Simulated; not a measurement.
# P2Zn2Mn2, PBE: a self-consistent calculation at fixed positions

Program: an electronic-structure code (development build), plane waves with its own PAW datasets. The cell is a known structure type with other elements put in, then strained and with its atoms displaced. It was generated, and needn't be a real material.

## Input

Lengths are in Å, energies in eV and positions fractional. Keys for the starting density, mixing and convergence are left out.

```yaml
crystal:
  lattice:
    - [1.709575, 2.968321, 0.014342]
    - [-1.717559, 2.97293, 0.003523]
    - [0.026825, 0.025572, 8.57452]
  atoms:
    - { symbol: P, position: [0.325377, 0.315897, 0.261449] }
    - { symbol: P, position: [0.66568, 0.660675, 0.754848] }
    - { symbol: Zn, position: [0.337044, 0.385009, 0.750711] }
    - { symbol: Zn, position: [0.634367, 0.691734, 0.256434] }
    - { symbol: Mn, position: [0.01705, 0.020468, 0.005547] }
    - { symbol: Mn, position: [0.971525, 0.012689, 0.476318] }
kpoints:
  mp_grid: { grid: [6, 6, 2], shift: [0.5, 0.5, 0.0] }
magnetization:
  spin_polarized: false
scf:
  occupations: { method: fermi_dirac }
  lower_state_search: "off"
hamiltonian:
  pseudopotentials: { kind: paw }
  xc: pbe
basis:
  ecutwfc: 420
```

## Result

- Free energy: -15936.9594 eV per cell, -2656.1599 eV per atom (its zero depends on the PAW datasets)
- Energy extrapolated to zero smearing: -15936.7509 eV per cell
- Valence electrons: 64
- k-points at the start of the run: 36
- Spin: not polarised

Electrons near each atom are the smooth valence density's integral over a sphere (radii in Å: P 1.39, Zn 1.40, Mn 1.40). The spheres may overlap, only waves up to 11 Å⁻¹ are summed, and the values aren't ionic charges.

| Atom | Electrons |
|---|---|
| P 1 | 5.74 |
| P 2 | 5.77 |
| Zn 3 | 12.69 |
| Zn 4 | 12.75 |
| Mn 5 | 13.95 |
| Mn 6 | 14.11 |

Long-wave Fourier components of the smooth valence density, as its integral over the cell times exp(-iG·r), in electrons:

| h k l | d, Å | Re | Im |
|---|---|---|---|
| 0 0 1 | 8.574 | -0.44 | -2.57 |
| 0 0 2 | 4.287 | -1.70 | 4.30 |
| 0 1 0 | 2.972 | 9.61 | 0.01 |
| 1 1 0 | 2.971 | 13.1 | -0.81 |
| 1 0 0 | 2.965 | 8.79 | -0.20 |
| 0 0 3 | 2.858 | 2.04 | -5.61 |
| 1 1 1 | 2.812 | -12.5 | -2.33 |
| 0 1 -1 | 2.810 | -9.85 | 4.60 |
| 1 0 1 | 2.810 | 10.9 | -3.69 |
| 0 1 1 | 2.806 | 10.2 | -5.95 |
| 1 1 -1 | 2.802 | 12.6 | -3.90 |
| 1 0 -1 | 2.795 | -10.0 | -2.24 |
| 1 1 2 | 2.449 | 23.1 | -0.22 |
| 1 0 2 | 2.448 | 26.3 | 2.88 |

This state isn't known to be the ground state.
